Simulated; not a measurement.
# S4Rb4Mn2, r2SCAN: a self-consistent calculation at fixed positions

Program: an electronic-structure code (development build), plane waves with its own PAW datasets. The cell is a slab in vacuum. It was generated, and needn't be a real material.

## Input

Lengths are in Å, energies in eV and positions fractional. Keys for the starting density, mixing and convergence are left out.

```yaml
crystal:
  lattice:
    - [6.337519, 0.0, 0.0]
    - [-3.323176, -7.437476, 0.0]
    - [0.0, 0.0, 14.906408]
  atoms:
    - { symbol: S, position: [0.119417, 0.233459, 0.36224] }
    - { symbol: S, position: [0.206987, 0.325389, 0.134683] }
    - { symbol: S, position: [0.741807, 0.505485, 0.269316] }
    - { symbol: S, position: [0.532038, 0.024523, 0.205414] }
    - { symbol: Rb, position: [0.333071, 0.673506, 0.320953] }
    - { symbol: Rb, position: [0.976093, 0.89272, 0.159703] }
    - { symbol: Rb, position: [0.380568, 0.757762, 0.04613] }
    - { symbol: Rb, position: [0.629566, 0.327355, 0.041004] }
    - { symbol: Mn, position: [0.370172, 0.263772, 0.242817] }
    - { symbol: Mn, position: [0.913876, 0.280628, 0.24183] }
kpoints:
  mp_grid: { grid: [3, 3, 1], shift: [0.0, 0.5, 0.0] }
magnetization:
  spin_polarized: false
scf:
  occupations: { method: methfessel_paxton, width: 0.0312 }
  lower_state_search: "off"
hamiltonian:
  pseudopotentials: { kind: paw }
  xc: r2scan
basis:
  ecutwfc: 500
```

## Result

- Free energy: -24546.5609 eV per cell, -2454.6561 eV per atom (its zero depends on the PAW datasets)
- Energy extrapolated to zero smearing: -24546.5603 eV per cell
- Valence electrons: 90
- k-points at the start of the run: 5
- Spin: not polarised

Electrons near each atom are the smooth valence density's integral over a sphere (radii in Å: S 1.32, Rb 1.40, Mn 1.40). The spheres may overlap, only waves up to 11 Å⁻¹ are summed, and the values aren't ionic charges.

| Atom | Electrons |
|---|---|
| S 1 | 5.26 |
| S 2 | 5.52 |
| S 3 | 5.24 |
| S 4 | 5.31 |
| Rb 5 | 7.47 |
| Rb 6 | 7.48 |
| Rb 7 | 7.46 |
| Rb 8 | 7.48 |
| Mn 9 | 14.62 |
| Mn 10 | 14.28 |

Long-wave Fourier components of the smooth valence density, as its integral over the cell times exp(-iG·r), in electrons:

| h k l | d, Å | Re | Im |
|---|---|---|---|
| 0 0 1 | 14.906 | 19.7 | -69.5 |
| 0 0 2 | 7.453 | -34.3 | -13.4 |
| 0 1 0 | 7.438 | -6.53 | -26.2 |
| 0 1 1 | 6.655 | -23.5 | 3.62 |
| 0 1 -1 | 6.655 | 26.6 | -5.18 |
| 1 -1 0 | 5.873 | -0.48 | 4.15 |
| 1 0 0 | 5.786 | -4.24 | -9.61 |
| 1 -1 1 | 5.465 | 0.53 | -7.33 |
| 1 -1 -1 | 5.465 | -7.26 | -2.66 |
| 1 0 1 | 5.394 | -14.1 | 0.98 |
| 1 0 -1 | 5.394 | 0.83 | 2.97 |
| 0 1 2 | 5.265 | -0.91 | 15.8 |
| 0 1 -2 | 5.265 | 4.38 | 28.6 |
| 0 0 3 | 4.969 | 3.10 | 18.9 |

This state isn't known to be the ground state.
